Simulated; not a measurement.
# Sr2O6Co, r2SCAN: a self-consistent calculation at fixed positions

Program: an electronic-structure code (development build), plane waves with its own PAW datasets. The cell is a crystal's, with a point defect. It was generated, and needn't be a real material.

## Input

Lengths are in Å, energies in eV and positions fractional. Keys for the starting density, mixing and convergence are left out.

```yaml
crystal:
  lattice:
    - [-0.010745, 3.758584, 3.935133]
    - [3.834583, -0.007175, 3.931564]
    - [3.918247, 3.838679, -0.09084]
  atoms:
    - { symbol: Sr, position: [0.265473, 0.247869, 0.241842] }
    - { symbol: Sr, position: [0.747304, 0.759196, 0.749207] }
    - { symbol: O, position: [0.750262, 0.256642, 0.247245] }
    - { symbol: O, position: [0.254633, 0.756027, 0.26075] }
    - { symbol: O, position: [0.255543, 0.739959, 0.769517] }
    - { symbol: O, position: [0.749683, 0.247033, 0.755452] }
    - { symbol: O, position: [0.260462, 0.262784, 0.73485] }
    - { symbol: O, position: [0.748227, 0.746924, 0.257362] }
    - { symbol: Co, position: [0.49999, 0.51009, 0.490541] }
kpoints:
  mp_grid: { grid: [4, 4, 4], shift: [0.0, 0.0, 0.0] }
magnetization:
  spin_polarized: false
scf:
  occupations: { method: fermi_dirac }
  lower_state_search: "off"
hamiltonian:
  pseudopotentials: { kind: paw }
  xc: r2scan
basis:
  ecutwfc: 500
```

## Result

- Free energy: -15649.1263 eV per cell, -1738.7918 eV per atom (its zero depends on the PAW datasets)
- Energy extrapolated to zero smearing: -15648.8855 eV per cell
- Valence electrons: 73
- k-points at the start of the run: 36
- Spin: not polarised

Electrons near each atom are the smooth valence density's integral over a sphere (radii in Å: Sr 1.40, O 0.95, Co 1.39). The spheres may overlap, only waves up to 11 Å⁻¹ are summed, and the values aren't ionic charges.

| Atom | Electrons |
|---|---|
| Sr 1 | 8.00 |
| Sr 2 | 8.00 |
| O 3 | 5.46 |
| O 4 | 5.49 |
| O 5 | 5.44 |
| O 6 | 5.43 |
| O 7 | 5.48 |
| O 8 | 5.48 |
| Co 9 | 17.73 |

Long-wave Fourier components of the smooth valence density, as its integral over the cell times exp(-iG·r), in electrons:

| h k l | d, Å | Re | Im |
|---|---|---|---|
| 0 0 1 | 4.584 | -14.2 | -0.90 |
| 1 0 0 | 4.459 | -15.8 | 0.05 |
| 0 1 0 | 4.455 | -14.6 | 0.90 |
| 1 1 1 | 4.446 | -14.8 | 0.09 |
| 1 1 0 | 3.977 | 11.8 | 0.16 |
| 0 1 1 | 3.880 | 11.9 | -0.38 |
| 1 0 1 | 3.801 | 11.9 | 0.85 |
| 1 0 -1 | 2.811 | 12.0 | -0.83 |
| 0 1 -1 | 2.779 | 11.8 | -1.25 |
| 1 2 1 | 2.745 | 11.6 | -1.01 |
| 1 1 2 | 2.741 | 12.0 | 2.51 |
| 2 1 1 | 2.718 | 11.6 | -0.07 |
| 1 -1 0 | 2.691 | 11.5 | 0.89 |
| 1 1 -1 | 2.418 | -8.98 | 1.34 |

This state isn't known to be the ground state.
